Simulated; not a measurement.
# Dy4As4, PBE +U: a self-consistent calculation at fixed positions

Program: an electronic-structure code (development build), plane waves with its own PAW datasets. The cell is strained, with displaced atoms. It was generated, and needn't be a real material.

## Input

Lengths are in Å, energies in eV and positions fractional. Keys for the starting density, mixing and convergence are left out.

```yaml
crystal:
  lattice:
    - [-2.874215, 2.784499, 5.671893]
    - [2.834819, -3.134485, 5.827188]
    - [2.882861, 2.987836, -0.097346]
  atoms:
    - { symbol: Dy, position: [0.990593, 0.015969, 0.002421], spin: 5.0 }
    - { symbol: Dy, position: [0.98264, 0.519102, 0.491777], spin: -5.0 }
    - { symbol: Dy, position: [0.504808, 0.025818, 0.506531], spin: 5.0 }
    - { symbol: Dy, position: [0.479473, 0.522977, 0.999653], spin: -5.0 }
    - { symbol: As, position: [0.257301, 0.241011, 0.946605] }
    - { symbol: As, position: [0.265608, 0.73718, 0.498016] }
    - { symbol: As, position: [0.751008, 0.246022, 0.50047] }
    - { symbol: As, position: [0.75346, 0.717018, 0.002932] }
kpoints:
  mp_grid: { grid: [3, 3, 4], shift: [0.0, 0.5, 0.0] }
magnetization:
  spin_polarized: true
scf:
  occupations: { method: gaussian, width: 0.0569 }
hamiltonian:
  pseudopotentials: { kind: paw }
  xc: pbe
  hubbard:
    projectors: all-electron-ortho-atomic
    sites: [{ species: Dy, l: f, u_eff: 5.42 }]
basis:
  ecutwfc: 420
```

## Result

- Free energy: -61854.4774 eV per cell, -7731.8097 eV per atom (its zero depends on the PAW datasets)
- Energy extrapolated to zero smearing: -61854.4774 eV per cell
- Valence electrons: 140
- k-points at the start of the run: 19
- Spin: collinear
- Total spin moment of the cell: about 0.0 μB

Electrons near each atom are the smooth valence density's integral over a sphere (radii in Å: Dy 1.40, As 1.40). The spheres may overlap, only waves up to 11 Å⁻¹ are summed, and the values aren't ionic charges. The spin moments are the program's own, from other spheres that don't overlap.

| Atom | Electrons | Spin moment, μB |
|---|---|---|
| Dy 1 | 17.67 | 5.01 |
| Dy 2 | 17.75 | -5.00 |
| Dy 3 | 17.77 | 4.99 |
| Dy 4 | 17.80 | -4.99 |
| As 5 | 14.29 | -0.01 |
| As 6 | 14.29 | 0.00 |
| As 7 | 14.30 | -0.01 |
| As 8 | 14.32 | 0.00 |

Long-wave Fourier components of the smooth valence density, as its integral over the cell times exp(-iG·r), in electrons:

| h k l | d, Å | Re | Im |
|---|---|---|---|
| 0 1 0 | 6.800 | -2.86 | -0.28 |
| 1 0 0 | 6.568 | -1.59 | 1.29 |
| 1 1 0 | 5.742 | 0.52 | -0.10 |
| 0 0 1 | 4.146 | -0.65 | 3.30 |
| 1 -1 0 | 4.107 | -0.42 | -0.40 |
| 0 1 -1 | 3.631 | -5.29 | 0.34 |
| 1 2 0 | 3.519 | 4.10 | 4.07 |
| 1 0 1 | 3.508 | 4.74 | -4.01 |
| 1 0 -1 | 3.504 | -2.88 | -0.63 |
| 0 1 1 | 3.455 | 3.21 | 2.91 |
| 1 1 -1 | 3.438 | 11.1 | -2.14 |
| 2 1 0 | 3.422 | 0.56 | -5.45 |
| 0 2 0 | 3.400 | 9.56 | -22.2 |
| 1 1 1 | 3.290 | 10.5 | -9.06 |

This state isn't known to be the ground state. An open f shell has many self-consistent states, and a run often ends in a higher one.
